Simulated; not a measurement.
# Na2Mg2Pt, r2SCAN: a self-consistent calculation at fixed positions

Program: an electronic-structure code (development build), plane waves with its own PAW datasets. The cell is a known structure type with other elements put in, at an estimated volume. It was generated, and needn't be a real material.

## Input

Lengths are in Å, energies in eV and positions fractional. Keys for the starting density, mixing and convergence are left out.

```yaml
crystal:
  lattice:
    - [0.0, 3.299877, 0.0]
    - [4.850894, 0.0, 0.0]
    - [2.425447, 1.649939, -5.072014]
  atoms:
    - { symbol: Na, position: [0.32, 0.32, 0.36] }
    - { symbol: Na, position: [0.68, 0.68, 0.64] }
    - { symbol: Mg, position: [0.36, 0.86, 0.28] }
    - { symbol: Mg, position: [0.64, 0.14, 0.72] }
    - { symbol: Pt, position: [0.0, 0.0, 0.0] }
kpoints:
  mp_grid: { grid: [6, 4, 4], shift: [0.0, 0.0, 0.5] }
magnetization:
  spin_polarized: false
scf:
  occupations: { method: fermi_dirac }
  lower_state_search: "off"
hamiltonian:
  pseudopotentials: { kind: paw }
  xc: r2scan
basis:
  ecutwfc: 500
```

## Result

- Free energy: -19360.7423 eV per cell, -3872.1485 eV per atom (its zero depends on the PAW datasets)
- Energy extrapolated to zero smearing: -19360.7165 eV per cell
- Valence electrons: 56
- k-points at the start of the run: 32
- Spin: not polarised

Electrons near each atom are the smooth valence density's integral over a sphere (radii in Å: Na 1.40, Mg 1.40, Pt 1.40). The spheres may overlap, only waves up to 11 Å⁻¹ are summed, and the values aren't ionic charges.

| Atom | Electrons |
|---|---|
| Na 1 | 8.63 |
| Na 2 | 8.63 |
| Mg 3 | 10.10 |
| Mg 4 | 10.10 |
| Pt 5 | 17.54 |

Long-wave Fourier components of the smooth valence density, as its integral over the cell times exp(-iG·r), in electrons:

| h k l | d, Å | Re | Im |
|---|---|---|---|
| 0 0 1 | 5.072 | 1.92 | 0.00 |
| 0 1 0 | 4.376 | 18.3 | 0.00 |
| 0 1 1 | 4.376 | 18.3 | 0.00 |
| 1 0 0 | 3.138 | -3.43 | 0.00 |
| 1 0 1 | 3.138 | -3.42 | 0.00 |
| 0 1 2 | 2.774 | 10.5 | 0.00 |
| 0 1 -1 | 2.774 | 10.5 | 0.00 |
| 1 1 1 | 2.728 | 9.08 | 0.00 |
| 1 -1 0 | 2.728 | 9.08 | 0.00 |
| 0 0 2 | 2.536 | -5.42 | 0.00 |
| 0 2 1 | 2.425 | 33.3 | 0.00 |
| 1 1 0 | 2.403 | 3.15 | 0.00 |
| 1 -1 -1 | 2.403 | 3.15 | 0.00 |
| 1 1 2 | 2.403 | 3.16 | 0.00 |

This state isn't known to be the ground state.
